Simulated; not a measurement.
# PGe, PBE: a self-consistent calculation at fixed positions

Program: an electronic-structure code (development build), plane waves with its own PAW datasets. The cell is a known structure type with other elements put in, then strained and with its atoms displaced. It was generated, and needn't be a real material.

## Input

Lengths are in Å, energies in eV and positions fractional. Keys for the starting density, mixing and convergence are left out.

```yaml
crystal:
  lattice:
    - [0.006675, 3.392878, -0.078013]
    - [3.629395, 0.006675, -0.144925]
    - [1.931791, 1.761011, -2.943188]
  atoms:
    - { symbol: P, position: [0.402162, 0.385652, 0.188302] }
    - { symbol: Ge, position: [0.988071, 0.985272, 0.015038] }
kpoints:
  mp_grid: { grid: [6, 6, 6], shift: [0.0, 0.0, 0.0] }
magnetization:
  spin_polarized: false
scf:
  occupations: { method: fermi_dirac }
  lower_state_search: "off"
hamiltonian:
  pseudopotentials: { kind: paw }
  xc: pbe
basis:
  ecutwfc: 420
```

## Result

- Free energy: -5050.4537 eV per cell, -2525.2269 eV per atom (its zero depends on the PAW datasets)
- Energy extrapolated to zero smearing: -5050.4429 eV per cell
- Valence electrons: 19
- k-points at the start of the run: 112
- Spin: not polarised

Electrons near each atom are the smooth valence density's integral over a sphere (radii in Å: P 1.39, Ge 1.40). The spheres may overlap, only waves up to 11 Å⁻¹ are summed, and the values aren't ionic charges.

| Atom | Electrons |
|---|---|
| P 1 | 4.63 |
| Ge 2 | 13.04 |

Long-wave Fourier components of the smooth valence density, as its integral over the cell times exp(-iG·r), in electrons:

| h k l | d, Å | Re | Im |
|---|---|---|---|
| 0 1 1 | 3.165 | 8.14 | 0.88 |
| 1 0 1 | 2.965 | 8.12 | 0.75 |
| 0 1 0 | 2.943 | 8.21 | -0.22 |
| 1 0 0 | 2.851 | 8.05 | -0.20 |
| 0 0 1 | 2.823 | 9.85 | -2.34 |
| 1 1 1 | 2.476 | 9.54 | 0.77 |
| 1 -1 0 | 2.473 | 9.56 | -0.26 |
| 1 1 2 | 1.947 | 7.23 | -0.36 |
| 1 -1 -1 | 1.881 | 6.95 | 0.66 |
| 1 -1 1 | 1.840 | 6.76 | -0.84 |
| 0 2 1 | 1.810 | 6.71 | 0.61 |
| 1 1 0 | 1.786 | 6.53 | 1.12 |
| 0 1 2 | 1.727 | 6.34 | -0.70 |
| 2 0 1 | 1.695 | 6.23 | 0.35 |

This state isn't known to be the ground state.
